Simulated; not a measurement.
# B3LiCa4N6, PBE: a self-consistent calculation at fixed positions

Program: an electronic-structure code (development build), plane waves with its own PAW datasets. The cell is disordered. It was generated, and needn't be a real material.

## Input

Lengths are in Å, energies in eV and positions fractional. Keys for the starting density, mixing and convergence are left out.

```yaml
crystal:
  lattice:
    - [6.541339, -0.161055, 0.135022]
    - [0.447057, 5.459057, 0.019466]
    - [0.753361, 0.924808, 5.460703]
  atoms:
    - { symbol: B, position: [0.942886, 0.231245, 0.329026] }
    - { symbol: B, position: [0.696097, 0.783209, 0.93601] }
    - { symbol: B, position: [0.312328, 0.62789, 0.337249] }
    - { symbol: Li, position: [0.943221, 0.905422, 0.129458] }
    - { symbol: Ca, position: [0.545859, 0.248398, 0.251805] }
    - { symbol: Ca, position: [0.194414, 0.899132, 0.669447] }
    - { symbol: Ca, position: [0.946173, 0.403151, 0.868312] }
    - { symbol: Ca, position: [0.641458, 0.685303, 0.516729] }
    - { symbol: "N", position: [0.159784, 0.339478, 0.471627] }
    - { symbol: "N", position: [0.821672, 0.023988, 0.673912] }
    - { symbol: "N", position: [0.221636, 0.107982, 0.129723] }
    - { symbol: "N", position: [0.436495, 0.885191, 0.095635] }
    - { symbol: "N", position: [0.323235, 0.393171, 0.710347] }
    - { symbol: "N", position: [0.023637, 0.637971, 0.441366] }
kpoints:
  mp_grid: { grid: [3, 4, 4], shift: [0.5, 0.0, 0.5] }
magnetization:
  spin_polarized: false
scf:
  occupations: { method: fermi_dirac }
  lower_state_search: "off"
hamiltonian:
  pseudopotentials: { kind: paw }
  xc: pbe
basis:
  ecutwfc: 420
```

## Result

- Free energy: -10232.6205 eV per cell, -730.9015 eV per atom (its zero depends on the PAW datasets)
- Energy extrapolated to zero smearing: -10232.5138 eV per cell
- Valence electrons: 82
- k-points at the start of the run: 24
- Spin: not polarised

Electrons near each atom are the smooth valence density's integral over a sphere (radii in Å: B 1.15, Li 1.40, Ca 1.40, N 1.02). The spheres may overlap, only waves up to 11 Å⁻¹ are summed, and the values aren't ionic charges.

| Atom | Electrons |
|---|---|
| B 1 | 2.36 |
| B 2 | 2.47 |
| B 3 | 2.57 |
| Li 4 | 3.10 |
| Ca 5 | 8.54 |
| Ca 6 | 8.55 |
| Ca 7 | 8.63 |
| Ca 8 | 8.60 |
| N 9 | 4.65 |
| N 10 | 4.56 |
| N 11 | 4.50 |
| N 12 | 4.57 |
| N 13 | 4.44 |
| N 14 | 4.65 |

Long-wave Fourier components of the smooth valence density, as its integral over the cell times exp(-iG·r), in electrons:

| h k l | d, Å | Re | Im |
|---|---|---|---|
| 1 0 0 | 6.467 | 4.05 | -5.10 |
| 0 0 1 | 5.442 | -9.86 | 1.07 |
| 0 1 0 | 5.386 | 0.42 | -1.17 |
| 1 0 1 | 4.493 | -0.63 | 11.8 |
| 0 1 1 | 4.210 | 0.96 | -8.85 |
| 1 1 0 | 4.203 | -6.04 | -4.95 |
| 1 -1 0 | 4.077 | 1.68 | -0.39 |
| 1 0 -1 | 3.898 | -0.82 | -8.65 |
| 1 1 1 | 3.768 | 2.40 | -4.61 |
| 0 1 -1 | 3.535 | 10.8 | -4.07 |
| 1 -1 -1 | 3.329 | -0.78 | -3.44 |
| 2 0 0 | 3.233 | 0.83 | -3.84 |
| 1 -1 1 | 3.201 | -13.1 | -0.79 |
| 1 1 -1 | 3.011 | -5.68 | -6.25 |

This state isn't known to be the ground state.
